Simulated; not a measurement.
# Cl2Sb2Co2H10, PBEsol: a self-consistent calculation at fixed positions

Program: an electronic-structure code (development build), plane waves with its own PAW datasets. The cell is a known structure type with other elements put in, then strained and with its atoms displaced. It was generated, and needn't be a real material.

## Input

Lengths are in Å, energies in eV and positions fractional. Keys for the starting density, mixing and convergence are left out.

```yaml
crystal:
  lattice:
    - [3.742622, 3.311918, -0.032284]
    - [3.742895, -3.312227, -0.016365]
    - [0.060178, 0.022284, -9.270718]
  atoms:
    - { symbol: Cl, position: [0.651273, 0.338046, 0.158006], spin: 0.0 }
    - { symbol: Cl, position: [0.349146, 0.642688, 0.656439], spin: 0.0 }
    - { symbol: Sb, position: [0.854448, 0.136456, 0.970997], spin: 0.0 }
    - { symbol: Sb, position: [0.153191, 0.847655, 0.477627], spin: 0.0 }
    - { symbol: Co, position: [0.098164, 0.901318, 0.050572], spin: 3.0 }
    - { symbol: Co, position: [0.898542, 0.08922, 0.543168], spin: 3.0 }
    - { symbol: H, position: [0.973409, 0.323337, 0.91583], spin: 0.0 }
    - { symbol: H, position: [0.034254, 0.68265, 0.41199], spin: 0.0 }
    - { symbol: H, position: [0.698654, 0.030132, 0.903515], spin: 0.0 }
    - { symbol: H, position: [0.322056, 0.961812, 0.395844], spin: 0.0 }
    - { symbol: H, position: [0.203536, 0.767397, 0.939468], spin: 0.0 }
    - { symbol: H, position: [0.777695, 0.198357, 0.456002], spin: 0.0 }
    - { symbol: H, position: [0.0196, 0.728871, 0.119887], spin: 0.0 }
    - { symbol: H, position: [0.973812, 0.257094, 0.614538], spin: 0.0 }
    - { symbol: H, position: [0.252331, 0.006023, 0.113253], spin: 0.0 }
    - { symbol: H, position: [0.742079, 0.017127, 0.613353], spin: 0.0 }
kpoints:
  mp_grid: { grid: [4, 4, 2], shift: [0.5, 0.5, 0.5] }
magnetization:
  spin_polarized: true
scf:
  occupations: { method: fermi_dirac, width: 0.1195 }
hamiltonian:
  pseudopotentials: { kind: paw }
  xc: pbesol
basis:
  ecutwfc: 420
```

## Result

- Free energy: -25236.8407 eV per cell, -1577.3025 eV per atom (its zero depends on the PAW datasets)
- Energy extrapolated to zero smearing: -25236.6774 eV per cell
- Valence electrons: 88
- k-points at the start of the run: 16
- Spin: collinear, with every site's spin moment under 0.01 μB

Electrons near each atom are the smooth valence density's integral over a sphere (radii in Å: Cl 1.28, Sb 1.40, Co 1.39, H 0.66). The spheres may overlap, only waves up to 11 Å⁻¹ are summed, and the values aren't ionic charges.

| Atom | Electrons |
|---|---|
| Cl 1 | 6.29 |
| Cl 2 | 6.34 |
| Sb 3 | 15.79 |
| Sb 4 | 15.80 |
| Co 5 | 19.50 |
| Co 6 | 19.74 |
| H 7 | 1.00 |
| H 8 | 1.04 |
| H 9 | 1.15 |
| H 10 | 0.94 |
| H 11 | 0.81 |
| H 12 | 1.15 |
| H 13 | 1.01 |
| H 14 | 1.01 |
| H 15 | 1.06 |
| H 16 | 1.18 |

Long-wave Fourier components of the smooth valence density, as its integral over the cell times exp(-iG·r), in electrons:

| h k l | d, Å | Re | Im |
|---|---|---|---|
| 0 0 1 | 9.270 | -0.39 | -0.20 |
| 0 1 0 | 4.961 | 36.5 | 1.02 |
| 1 0 0 | 4.960 | 35.4 | -0.02 |
| 0 0 2 | 4.635 | 45.4 | -18.2 |
| 1 0 1 | 4.396 | -2.17 | 4.26 |
| 0 1 1 | 4.383 | 2.55 | -5.49 |
| 0 1 -1 | 4.365 | -2.06 | -4.67 |
| 1 0 -1 | 4.351 | 3.46 | 4.56 |
| 1 1 0 | 3.743 | 58.6 | 2.50 |
| 1 1 1 | 3.486 | -0.94 | -0.40 |
| 1 1 -1 | 3.455 | -0.09 | -0.38 |
| 1 0 2 | 3.407 | 31.0 | -4.22 |
| 0 1 2 | 3.395 | 33.1 | -3.61 |
| 0 1 -2 | 3.378 | 31.5 | 5.45 |

This state isn't known to be the ground state.
